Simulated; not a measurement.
# Ti2Al2B2, PBE: a self-consistent calculation at fixed positions

Program: an electronic-structure code (development build), plane waves with its own PAW datasets. The cell is a known structure type with other elements put in, at an estimated volume. It was generated, and needn't be a real material.

## Input

Lengths are in Å, energies in eV and positions fractional. Keys for the starting density, mixing and convergence are left out.

```yaml
crystal:
  lattice:
    - [3.129838, 0.0, 0.0]
    - [0.0, 3.129838, 0.0]
    - [0.0, 0.0, 6.943858]
  atoms:
    - { symbol: Ti, position: [0.25, 0.25, 0.24875] }
    - { symbol: Ti, position: [0.75, 0.75, 0.75125] }
    - { symbol: Al, position: [0.75, 0.25, 0.0] }
    - { symbol: Al, position: [0.25, 0.75, 0.0] }
    - { symbol: B, position: [0.25, 0.25, 0.61556] }
    - { symbol: B, position: [0.75, 0.75, 0.38444] }
kpoints:
  mp_grid: { grid: [6, 6, 3], shift: [0.0, 0.0, 0.5] }
magnetization:
  spin_polarized: false
scf:
  occupations: { method: fermi_dirac, width: 0.0427 }
  lower_state_search: "off"
hamiltonian:
  pseudopotentials: { kind: paw }
  xc: pbe
basis:
  ecutwfc: 420
```

## Result

- Free energy: -6376.0139 eV per cell, -1062.6690 eV per atom (its zero depends on the PAW datasets)
- Energy extrapolated to zero smearing: -6375.9869 eV per cell
- Valence electrons: 36
- k-points at the start of the run: 20
- Spin: not polarised

Electrons near each atom are the smooth valence density's integral over a sphere (radii in Å: Ti 1.40, Al 1.40, B 1.15). The spheres may overlap, only waves up to 11 Å⁻¹ are summed, and the values aren't ionic charges.

| Atom | Electrons |
|---|---|
| Ti 1 | 11.63 |
| Ti 2 | 11.63 |
| Al 3 | 3.67 |
| Al 4 | 3.67 |
| B 5 | 2.43 |
| B 6 | 2.43 |

Long-wave Fourier components of the smooth valence density, as its integral over the cell times exp(-iG·r), in electrons:

| h k l | d, Å | Re | Im |
|---|---|---|---|
| 0 0 1 | 6.944 | 0.94 | 0.00 |
| 0 0 2 | 3.472 | -14.2 | 0.00 |
| 0 1 1 | 2.853 | -12.5 | 0.00 |
| 0 1 -1 | 2.853 | 12.5 | 0.00 |
| 1 0 1 | 2.853 | -12.5 | 0.00 |
| 1 0 -1 | 2.853 | 12.5 | 0.00 |
| 0 1 2 | 2.325 | -1.76 | 0.00 |
| 0 1 -2 | 2.325 | 1.76 | 0.00 |
| 1 0 2 | 2.325 | -1.76 | 0.00 |
| 1 0 -2 | 2.325 | 1.76 | 0.00 |
| 0 0 3 | 2.315 | 0.78 | 0.00 |
| 1 1 0 | 2.213 | -12.1 | 0.00 |
| 1 -1 0 | 2.213 | 12.1 | 0.00 |
| 1 1 1 | 2.109 | 0.36 | 0.00 |

This state isn't known to be the ground state.
